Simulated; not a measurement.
# PdRb2Cl5Br, r2SCAN: a self-consistent calculation at fixed positions

Program: an electronic-structure code (development build), plane waves with its own PAW datasets. The cell is a crystal's, with a point defect. It was generated, and needn't be a real material.

## Input

Lengths are in Å, energies in eV and positions fractional. Keys for the starting density, mixing and convergence are left out.

```yaml
crystal:
  lattice:
    - [-0.038409, 5.020464, 4.821266]
    - [4.927116, -0.190538, 4.973395]
    - [4.835555, 5.081032, -0.098977]
  atoms:
    - { symbol: Pd, position: [0.006964, 0.999581, 0.005929] }
    - { symbol: Rb, position: [0.252779, 0.246683, 0.257169] }
    - { symbol: Rb, position: [0.740141, 0.722342, 0.785063] }
    - { symbol: Cl, position: [0.814295, 0.218175, 0.197837] }
    - { symbol: Cl, position: [0.247239, 0.789401, 0.222985] }
    - { symbol: Cl, position: [0.274888, 0.743827, 0.756834] }
    - { symbol: Cl, position: [0.713005, 0.254928, 0.78814] }
    - { symbol: Cl, position: [0.251834, 0.254328, 0.747323] }
    - { symbol: Br, position: [0.765509, 0.77042, 0.257134] }
kpoints:
  mp_grid: { grid: [3, 3, 3], shift: [0.5, 0.5, 0.5] }
magnetization:
  spin_polarized: false
scf:
  occupations: { method: gaussian, width: 0.0297 }
  lower_state_search: "off"
hamiltonian:
  pseudopotentials: { kind: paw }
  xc: r2scan
basis:
  ecutwfc: 500
```

## Result

- Free energy: -21763.1247 eV per cell, -2418.1250 eV per atom (its zero depends on the PAW datasets)
- Energy extrapolated to zero smearing: -21763.1247 eV per cell
- Valence electrons: 78
- k-points at the start of the run: 14
- Spin: not polarised

Electrons near each atom are the smooth valence density's integral over a sphere (radii in Å: Pd 1.40, Rb 1.40, Cl 1.28, Br 1.40). The spheres may overlap, only waves up to 11 Å⁻¹ are summed, and the values aren't ionic charges.

| Atom | Electrons |
|---|---|
| Pd 1 | 17.60 |
| Rb 2 | 7.45 |
| Rb 3 | 7.45 |
| Cl 4 | 6.50 |
| Cl 5 | 6.18 |
| Cl 6 | 6.18 |
| Cl 7 | 6.12 |
| Cl 8 | 6.16 |
| Br 9 | 6.15 |

Long-wave Fourier components of the smooth valence density, as its integral over the cell times exp(-iG·r), in electrons:

| h k l | d, Å | Re | Im |
|---|---|---|---|
| 0 1 0 | 5.931 | 17.4 | -0.51 |
| 0 0 1 | 5.788 | 21.0 | -0.03 |
| 1 0 0 | 5.699 | 15.6 | -1.67 |
| 1 1 1 | 5.644 | 18.7 | -1.72 |
| 1 0 1 | 5.140 | 12.6 | -3.01 |
| 1 1 0 | 4.942 | 13.1 | -2.64 |
| 0 1 1 | 4.899 | 12.8 | -5.59 |
| 0 1 -1 | 3.654 | 15.0 | 4.10 |
| 1 -1 0 | 3.592 | 14.7 | -0.13 |
| 1 1 2 | 3.502 | 13.8 | -4.34 |
| 1 2 1 | 3.497 | 14.8 | -0.88 |
| 2 1 1 | 3.477 | 14.4 | -3.07 |
| 1 0 -1 | 3.462 | 14.9 | 6.31 |
| 1 -1 1 | 3.144 | 11.4 | -1.02 |

This state isn't known to be the ground state.
